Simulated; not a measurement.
# Cr2TaO3, HSE06: a self-consistent calculation at fixed positions

Program: an electronic-structure code (development build), plane waves with its own PAW datasets. The cell is a known structure type with other elements put in, at an estimated volume. It was generated, and needn't be a real material.

## Input

Lengths are in Å, energies in eV and positions fractional. Keys for the starting density, mixing and convergence are left out.

```yaml
crystal:
  lattice:
    - [2.640275, 4.57309, 0.0]
    - [-2.640275, 4.57309, 0.0]
    - [0.0, 0.0, 3.550801]
  atoms:
    - { symbol: Cr, position: [0.3333, 0.3334, 0.5], spin: 3.0 }
    - { symbol: Cr, position: [0.6666, 0.6667, 0.5], spin: 3.0 }
    - { symbol: Ta, position: [0.0, 0.0, 0.0], spin: 0.0 }
    - { symbol: O, position: [0.5, 0.5, 0.0], spin: 0.0 }
    - { symbol: O, position: [0.5, 0.0, 0.0], spin: 0.0 }
    - { symbol: O, position: [0.0, 0.5, 0.0], spin: 0.0 }
kpoints:
  mp_grid: { grid: [2, 2, 3], shift: [0, 0, 0] }
magnetization:
  spin_polarized: true
scf:
  occupations: { method: fermi_dirac }
hamiltonian:
  pseudopotentials: { kind: paw }
  xc: hse06
basis:
  ecutwfc: 420
```

## Result

The hybrid ran on the mesh above. Its free energy and density were then corrected to a 4×4×5 mesh, by adding the change that a PBE run showed between the two meshes.

- Free energy: -18383.5916 eV per cell, -3063.9319 eV per atom (its zero depends on the PAW datasets)
- Valence electrons: 59
- k-points at the start of the run: 6
- Spin: collinear
- Total spin moment of the cell: about 5.6 μB

Electrons near each atom are the smooth valence density's integral over a sphere (radii in Å: Cr 1.40, Ta 1.40, O 0.95). The spheres may overlap, only waves up to 11 Å⁻¹ are summed, and the values aren't ionic charges. The spin moments are the program's own, from other spheres that don't overlap.

| Atom | Electrons | Spin moment, μB |
|---|---|---|
| Cr 1 | 12.79 | 3.34 |
| Cr 2 | 12.79 | 3.34 |
| Ta 3 | 10.45 | -1.09 |
| O 4 | 5.58 | -0.08 |
| O 5 | 5.57 | -0.07 |
| O 6 | 5.57 | -0.07 |

Long-wave Fourier components of the smooth valence density, as its integral over the cell times exp(-iG·r), in electrons:

| h k l | d, Å | Re | Im |
|---|---|---|---|
| 0 1 0 | 4.573 | -7.56 | 0.04 |
| 1 0 0 | 4.573 | -7.56 | -0.04 |
| 1 1 0 | 4.573 | -7.54 | 0.00 |
| 0 0 1 | 3.551 | 1.64 | 0.00 |
| 0 1 1 | 2.805 | 10.3 | -0.04 |
| 0 1 -1 | 2.805 | 10.3 | -0.04 |
| 1 0 1 | 2.805 | 10.3 | 0.04 |
| 1 0 -1 | 2.805 | 10.3 | 0.04 |
| 1 1 1 | 2.805 | 10.3 | 0.00 |
| 1 1 -1 | 2.805 | 10.3 | 0.00 |
| 1 -1 0 | 2.640 | 18.6 | 0.03 |
| 1 2 0 | 2.640 | 18.7 | -0.02 |
| 2 1 0 | 2.640 | 18.7 | 0.02 |
| 0 2 0 | 2.287 | 7.55 | -0.13 |

This state isn't known to be the ground state. A hybrid can settle in a wrong state on a partly filled d or f shell, so these values are doubtful.
